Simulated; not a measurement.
# Mn2V2As, PBE +U: a self-consistent calculation at fixed positions

Program: an electronic-structure code (development build), plane waves with its own PAW datasets. The cell is a crystal's, with a point defect. It was generated, and needn't be a real material.

## Input

Lengths are in Å, energies in eV and positions fractional. Keys for the starting density, mixing and convergence are left out.

```yaml
crystal:
  lattice:
    - [3.645772, -0.020114, 0.002575]
    - [-0.020114, 3.610129, 0.013708]
    - [0.004485, 0.023877, 6.345628]
  atoms:
    - { symbol: Mn, position: [0.977649, 0.479398, 0.352442] }
    - { symbol: Mn, position: [0.496423, 0.019112, 0.639779] }
    - { symbol: V, position: [0.019851, 0.975563, 0.007876] }
    - { symbol: V, position: [0.528479, 0.526608, 0.992856] }
    - { symbol: As, position: [0.027808, 0.486144, 0.728074] }
kpoints:
  mp_grid: { grid: [5, 5, 3], shift: [0.0, 0.5, 0.5] }
magnetization:
  spin_polarized: false
scf:
  occupations: { method: fermi_dirac }
  lower_state_search: "off"
hamiltonian:
  pseudopotentials: { kind: paw }
  xc: pbe
  hubbard:
    projectors: all-electron-ortho-atomic
    sites: [{ species: V, l: d, u_eff: 3.01 }]
basis:
  ecutwfc: 420
```

## Result

- Free energy: -18468.0497 eV per cell, -3693.6099 eV per atom (its zero depends on the PAW datasets)
- Energy extrapolated to zero smearing: -18467.8585 eV per cell
- Valence electrons: 71
- k-points at the start of the run: 38
- Spin: not polarised

Electrons near each atom are the smooth valence density's integral over a sphere (radii in Å: Mn 1.40, V 1.40, As 1.40). The spheres may overlap, only waves up to 11 Å⁻¹ are summed, and the values aren't ionic charges.

| Atom | Electrons |
|---|---|
| Mn 1 | 14.15 |
| Mn 2 | 14.30 |
| V 3 | 12.34 |
| V 4 | 12.38 |
| As 5 | 14.57 |

Eigenvalues of the Hubbard occupation matrices (for one spin):

- V 3 3d: 0.25 0.27 0.36 0.47 0.64
- V 4 3d: 0.27 0.31 0.36 0.44 0.61

Long-wave Fourier components of the smooth valence density, as its integral over the cell times exp(-iG·r), in electrons:

| h k l | d, Å | Re | Im |
|---|---|---|---|
| 0 0 1 | 6.346 | 4.37 | 12.9 |
| 1 0 0 | 3.646 | 11.0 | -0.09 |
| 0 1 0 | 3.610 | -11.1 | -0.81 |
| 0 0 2 | 3.173 | 2.17 | -3.05 |
| 1 0 1 | 3.163 | 2.23 | -7.44 |
| 1 0 -1 | 3.159 | -3.93 | 7.42 |
| 0 1 1 | 3.148 | 1.80 | 10.2 |
| 0 1 -1 | 3.127 | 0.21 | -1.06 |
| 1 -1 0 | 2.579 | -13.0 | -1.26 |
| 1 1 0 | 2.551 | -13.0 | -3.03 |
| 1 0 2 | 2.395 | -10.6 | 14.9 |
| 1 -1 -1 | 2.393 | 26.7 | 6.34 |
| 0 1 2 | 2.392 | 8.63 | -12.4 |
| 1 0 -2 | 2.392 | -6.66 | -11.9 |

This state isn't known to be the ground state.
